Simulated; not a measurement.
# Pr4Pd4Sn4, PBE: a self-consistent calculation at fixed positions

Program: an electronic-structure code (development build), plane waves with its own PAW datasets. The cell matches entry 1522795 of the Crystallography Open Database, at 0.976 times its volume per atom.

## Input

Lengths are in Å, energies in eV and positions fractional. Keys for the starting density, mixing and convergence are left out.

```yaml
crystal:
  lattice:
    - [7.414629, 0.0, 0.0]
    - [0.0, 4.642202, 0.0]
    - [0.0, 0.0, 7.914558]
  atoms:
    - { symbol: Pr, position: [0.0, 0.25, 0.7] }
    - { symbol: Pr, position: [0.5, 0.75, 0.2] }
    - { symbol: Pr, position: [0.5, 0.25, 0.8] }
    - { symbol: Pr, position: [0.0, 0.75, 0.3] }
    - { symbol: Pd, position: [0.199, 0.25, 0.09] }
    - { symbol: Pd, position: [0.301, 0.75, 0.59] }
    - { symbol: Pd, position: [0.699, 0.25, 0.41] }
    - { symbol: Pd, position: [0.801, 0.75, 0.91] }
    - { symbol: Sn, position: [0.301, 0.25, 0.41] }
    - { symbol: Sn, position: [0.199, 0.75, 0.91] }
    - { symbol: Sn, position: [0.801, 0.25, 0.09] }
    - { symbol: Sn, position: [0.699, 0.75, 0.59] }
kpoints:
  mp_grid: { grid: [3, 4, 3], shift: [0.0, 0.0, 0.5] }
magnetization:
  spin_polarized: false
scf:
  occupations: { method: fermi_dirac }
  lower_state_search: "off"
hamiltonian:
  pseudopotentials: { kind: paw }
  xc: pbe
basis:
  ecutwfc: 420
```

## Result

- Free energy: -79734.6556 eV per cell, -6644.5546 eV per atom (its zero depends on the PAW datasets)
- Energy extrapolated to zero smearing: -79733.8181 eV per cell
- Valence electrons: 180
- k-points at the start of the run: 12
- Spin: not polarised

Electrons near each atom are the smooth valence density's integral over a sphere (radii in Å: Pr 1.40, Pd 1.40, Sn 1.40). The spheres may overlap, only waves up to 11 Å⁻¹ are summed, and the values aren't ionic charges.

| Atom | Electrons |
|---|---|
| Pr 1 | 10.42 |
| Pr 2 | 10.42 |
| Pr 3 | 10.42 |
| Pr 4 | 10.42 |
| Pd 5 | 17.37 |
| Pd 6 | 17.37 |
| Pd 7 | 17.37 |
| Pd 8 | 17.37 |
| Sn 9 | 12.46 |
| Sn 10 | 12.46 |
| Sn 11 | 12.46 |
| Sn 12 | 12.46 |

Long-wave Fourier components of the smooth valence density, as its integral over the cell times exp(-iG·r), in electrons:

| h k l | d, Å | Re | Im |
|---|---|---|---|
| 1 0 1 | 5.411 | 17.0 | 0.00 |
| 1 0 -1 | 5.411 | 17.0 | 0.00 |
| 0 1 1 | 4.004 | -22.1 | 0.00 |
| 0 1 -1 | 4.004 | 22.1 | 0.00 |
| 0 0 2 | 3.957 | 15.8 | 0.00 |
| 2 0 0 | 3.707 | -45.0 | 0.00 |
| 1 1 1 | 3.523 | -12.1 | 0.00 |
| 1 1 -1 | 3.523 | -12.1 | 0.00 |
| 1 -1 1 | 3.523 | 12.1 | 0.00 |
| 1 -1 -1 | 3.523 | 12.1 | 0.00 |
| 1 0 2 | 3.491 | -13.0 | 0.00 |
| 1 0 -2 | 3.491 | 13.0 | 0.00 |
| 2 0 1 | 3.357 | -4.67 | 0.00 |
| 2 0 -1 | 3.357 | 4.67 | 0.00 |

This state isn't known to be the ground state.
